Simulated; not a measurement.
# Mg4Na4Sn4, PBE: a self-consistent calculation at fixed positions

Program: an electronic-structure code (development build), plane waves with its own PAW datasets. The cell is a known structure type with other elements put in, then strained and with its atoms displaced. It was generated, and needn't be a real material.

## Input

Lengths are in Å, energies in eV and positions fractional. Keys for the starting density, mixing and convergence are left out.

```yaml
crystal:
  lattice:
    - [7.830545, -0.101907, -0.100709]
    - [-0.060418, 4.545413, -0.03703]
    - [-0.111985, -0.069451, 8.460601]
  atoms:
    - { symbol: Mg, position: [0.607772, 0.266207, 0.024904] }
    - { symbol: Mg, position: [0.890115, 0.723513, 0.553416] }
    - { symbol: Mg, position: [0.169419, 0.212149, 0.440551] }
    - { symbol: Mg, position: [0.318043, 0.740483, 0.942955] }
    - { symbol: Na, position: [0.553471, 0.291384, 0.666577] }
    - { symbol: Na, position: [0.965081, 0.705348, 0.208949] }
    - { symbol: Na, position: [0.977105, 0.276835, 0.839406] }
    - { symbol: Na, position: [0.488518, 0.759503, 0.333532] }
    - { symbol: Sn, position: [0.265196, 0.199399, 0.119854] }
    - { symbol: Sn, position: [0.252346, 0.748117, 0.625579] }
    - { symbol: Sn, position: [0.811745, 0.269294, 0.3637] }
    - { symbol: Sn, position: [0.67377, 0.780141, 0.876575] }
kpoints:
  mp_grid: { grid: [3, 4, 2], shift: [0.5, 0.0, 0.0] }
magnetization:
  spin_polarized: false
scf:
  occupations: { method: fermi_dirac }
  lower_state_search: "off"
hamiltonian:
  pseudopotentials: { kind: paw }
  xc: pbe
basis:
  ecutwfc: 420
```

## Result

- Free energy: -37738.2059 eV per cell, -3144.8505 eV per atom (its zero depends on the PAW datasets)
- Energy extrapolated to zero smearing: -37738.1057 eV per cell
- Valence electrons: 132
- k-points at the start of the run: 14
- Spin: not polarised

Electrons near each atom are the smooth valence density's integral over a sphere (radii in Å: Mg 1.40, Na 1.40, Sn 1.40). The spheres may overlap, only waves up to 11 Å⁻¹ are summed, and the values aren't ionic charges.

| Atom | Electrons |
|---|---|
| Mg 1 | 9.05 |
| Mg 2 | 8.96 |
| Mg 3 | 8.99 |
| Mg 4 | 9.06 |
| Na 5 | 8.34 |
| Na 6 | 8.38 |
| Na 7 | 8.25 |
| Na 8 | 8.26 |
| Sn 9 | 12.37 |
| Sn 10 | 12.34 |
| Sn 11 | 12.35 |
| Sn 12 | 12.39 |

Long-wave Fourier components of the smooth valence density, as its integral over the cell times exp(-iG·r), in electrons:

| h k l | d, Å | Re | Im |
|---|---|---|---|
| 0 0 1 | 8.458 | -0.28 | 0.08 |
| 1 0 0 | 7.826 | -1.69 | -2.00 |
| 1 0 -1 | 5.822 | -12.4 | 6.54 |
| 1 0 1 | 5.670 | -15.9 | -6.68 |
| 0 1 0 | 4.544 | -1.65 | 0.59 |
| 0 0 2 | 4.229 | 8.22 | 6.34 |
| 0 1 -1 | 4.031 | 14.7 | -1.00 |
| 1 -1 0 | 3.976 | -6.57 | -2.99 |
| 0 1 1 | 3.975 | -9.69 | -5.48 |
| 2 0 0 | 3.913 | -12.3 | 1.98 |
| 1 1 0 | 3.885 | 1.05 | -9.47 |
| 1 0 -2 | 3.762 | 17.1 | -7.65 |
| 1 0 2 | 3.680 | -24.0 | -4.72 |
| 1 -1 1 | 3.600 | -1.87 | -1.97 |

This state isn't known to be the ground state.
